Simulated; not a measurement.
# Fe2Cr4O8, PBE: a self-consistent calculation at fixed positions

Program: an electronic-structure code (development build), plane waves with its own PAW datasets. The cell matches entry 9017077 of the Crystallography Open Database, at 1.027 times its volume per atom.

## Input

Lengths are in Å, energies in eV and positions fractional. Keys for the starting density, mixing and convergence are left out.

```yaml
crystal:
  lattice:
    - [2.910071, 0.0, 0.0]
    - [1.455036, -4.802651, 0.0]
    - [0.0, 0.0, -9.839867]
  atoms:
    - { symbol: Fe, position: [0.1128, 0.7744, 0.75] }
    - { symbol: Fe, position: [0.8872, 0.2256, 0.25] }
    - { symbol: Cr, position: [0.3686, 0.2628, 0.9286] }
    - { symbol: Cr, position: [0.6314, 0.7372, 0.4286] }
    - { symbol: Cr, position: [0.6314, 0.7372, 0.0714] }
    - { symbol: Cr, position: [0.3686, 0.2628, 0.5714] }
    - { symbol: O, position: [0.0, 0.0, 0.0] }
    - { symbol: O, position: [0.0, 0.0, 0.5] }
    - { symbol: O, position: [0.4656, 0.0688, 0.75] }
    - { symbol: O, position: [0.5344, 0.9312, 0.25] }
    - { symbol: O, position: [0.264, 0.472, 0.3891] }
    - { symbol: O, position: [0.736, 0.528, 0.8891] }
    - { symbol: O, position: [0.736, 0.528, 0.6109] }
    - { symbol: O, position: [0.264, 0.472, 0.1109] }
kpoints:
  mp_grid: { grid: [6, 4, 2], shift: [0.0, 0.0, 0.5] }
magnetization:
  spin_polarized: false
scf:
  occupations: { method: fermi_dirac }
  lower_state_search: "off"
hamiltonian:
  pseudopotentials: { kind: paw }
  xc: pbe
basis:
  ecutwfc: 420
```

## Result

- Free energy: -27005.8823 eV per cell, -1928.9916 eV per atom (its zero depends on the PAW datasets)
- Energy extrapolated to zero smearing: -27005.3274 eV per cell
- Valence electrons: 136
- k-points at the start of the run: 14
- Spin: not polarised

Electrons near each atom are the smooth valence density's integral over a sphere (radii in Å: Fe 1.40, Cr 1.40, O 0.95). The spheres may overlap, only waves up to 11 Å⁻¹ are summed, and the values aren't ionic charges.

| Atom | Electrons |
|---|---|
| Fe 1 | 15.44 |
| Fe 2 | 15.44 |
| Cr 3 | 14.00 |
| Cr 4 | 14.00 |
| Cr 5 | 14.00 |
| Cr 6 | 14.00 |
| O 7 | 5.68 |
| O 8 | 5.68 |
| O 9 | 5.67 |
| O 10 | 5.67 |
| O 11 | 5.68 |
| O 12 | 5.68 |
| O 13 | 5.68 |
| O 14 | 5.68 |

Long-wave Fourier components of the smooth valence density, as the integral over the cell of the density times exp(-iG·r), in electrons:

| h k l | d, Å | Re | Im |
|---|---|---|---|
| 0 0 2 | 4.920 | 5.33 | 0.00 |
| 0 1 0 | 4.803 | -0.18 | 0.00 |
| 0 1 1 | 4.316 | -4.92 | 0.00 |
| 0 1 -1 | 4.316 | 4.92 | 0.00 |
| 0 1 2 | 3.437 | -8.21 | 0.00 |
| 0 1 -2 | 3.437 | -8.21 | 0.00 |
| 1 0 0 | 2.785 | -8.65 | 0.00 |
| 1 1 0 | 2.785 | -8.65 | 0.00 |
| 0 1 3 | 2.709 | 48.8 | 0.00 |
| 0 1 -3 | 2.709 | -48.8 | 0.00 |
| 1 0 1 | 2.680 | 16.1 | 0.00 |
| 1 0 -1 | 2.680 | -16.1 | 0.00 |
| 1 1 1 | 2.680 | -16.1 | 0.00 |
| 1 1 -1 | 2.680 | 16.1 | 0.00 |

This state isn't known to be the ground state. Spin polarisation was switched off, and a magnetic state may lie much lower.
